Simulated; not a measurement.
# Sr4Cu2O4Cl4, PBE: a self-consistent calculation at fixed positions

Program: an electronic-structure code (development build), plane waves with its own PAW datasets. The cell is disordered. It was generated, and needn't be a real material.

## Input

Lengths are in Å, energies in eV and positions fractional. Keys for the starting density, mixing and convergence are left out.

```yaml
crystal:
  lattice:
    - [6.74497, -0.247311, -0.10354]
    - [-0.373953, 5.400731, -0.689221]
    - [2.120282, -0.349466, 7.001384]
  atoms:
    - { symbol: Sr, position: [0.970671, 0.101971, 0.36629] }
    - { symbol: Sr, position: [0.558453, 0.440067, 0.677565] }
    - { symbol: Sr, position: [0.047425, 0.850575, 0.821799] }
    - { symbol: Sr, position: [0.490274, 0.084558, 0.268952] }
    - { symbol: Cu, position: [0.433699, 0.537458, 0.112738] }
    - { symbol: Cu, position: [0.644053, 0.952065, 0.694626] }
    - { symbol: O, position: [0.330223, 0.168941, 0.920455] }
    - { symbol: O, position: [0.648172, 0.799664, 0.948046] }
    - { symbol: O, position: [0.084413, 0.292862, 0.05171] }
    - { symbol: O, position: [0.841117, 0.578255, 0.077057] }
    - { symbol: Cl, position: [0.672274, 0.68805, 0.351446] }
    - { symbol: Cl, position: [0.758837, 0.246533, 0.937386] }
    - { symbol: Cl, position: [0.003391, 0.581519, 0.272283] }
    - { symbol: Cl, position: [0.144525, 0.309046, 0.679242] }
kpoints:
  mp_grid: { grid: [3, 4, 3], shift: [0.5, 0.5, 0.5] }
magnetization:
  spin_polarized: false
scf:
  occupations: { method: fermi_dirac }
  lower_state_search: "off"
hamiltonian:
  pseudopotentials: { kind: paw }
  xc: pbe
basis:
  ecutwfc: 420
```

## Result

- Free energy: -34010.4177 eV per cell, -2429.3156 eV per atom (its zero depends on the PAW datasets)
- Energy extrapolated to zero smearing: -34010.3470 eV per cell
- Valence electrons: 130
- k-points at the start of the run: 18
- Spin: not polarised

Electrons near each atom are the smooth valence density's integral over a sphere (radii in Å: Sr 1.40, Cu 1.40, O 0.95, Cl 1.28). The spheres may overlap, only waves up to 11 Å⁻¹ are summed, and the values aren't ionic charges.

| Atom | Electrons |
|---|---|
| Sr 1 | 8.17 |
| Sr 2 | 8.17 |
| Sr 3 | 8.07 |
| Sr 4 | 8.10 |
| Cu 5 | 18.23 |
| Cu 6 | 18.50 |
| O 7 | 5.44 |
| O 8 | 5.53 |
| O 9 | 5.47 |
| O 10 | 5.56 |
| Cl 11 | 6.43 |
| Cl 12 | 6.33 |
| Cl 13 | 6.44 |
| Cl 14 | 6.31 |

Long-wave Fourier components of the smooth valence density, as the integral over the cell of the density times exp(-iG·r), in electrons:

| h k l | d, Å | Re | Im |
|---|---|---|---|
| 0 0 1 | 6.940 | 20.5 | 2.82 |
| 1 0 0 | 6.478 | -18.2 | 16.3 |
| 1 0 1 | 5.514 | -14.4 | -10.5 |
| 0 1 0 | 5.353 | -1.27 | -0.95 |
| 0 1 -1 | 4.628 | -18.4 | -22.6 |
| 1 -1 0 | 4.240 | 18.0 | 18.9 |
| 1 -1 1 | 4.237 | 2.32 | -5.30 |
| 1 0 -1 | 4.215 | 4.47 | -3.88 |
| 1 1 0 | 4.021 | -11.5 | 5.57 |
| 0 1 1 | 3.933 | -14.4 | 22.3 |
| 1 1 1 | 3.538 | -4.90 | -12.0 |
| 0 0 2 | 3.470 | -13.6 | -13.4 |
| 1 0 2 | 3.461 | 3.48 | 16.5 |
| 1 1 -1 | 3.423 | 14.4 | 6.10 |

This state isn't known to be the ground state.
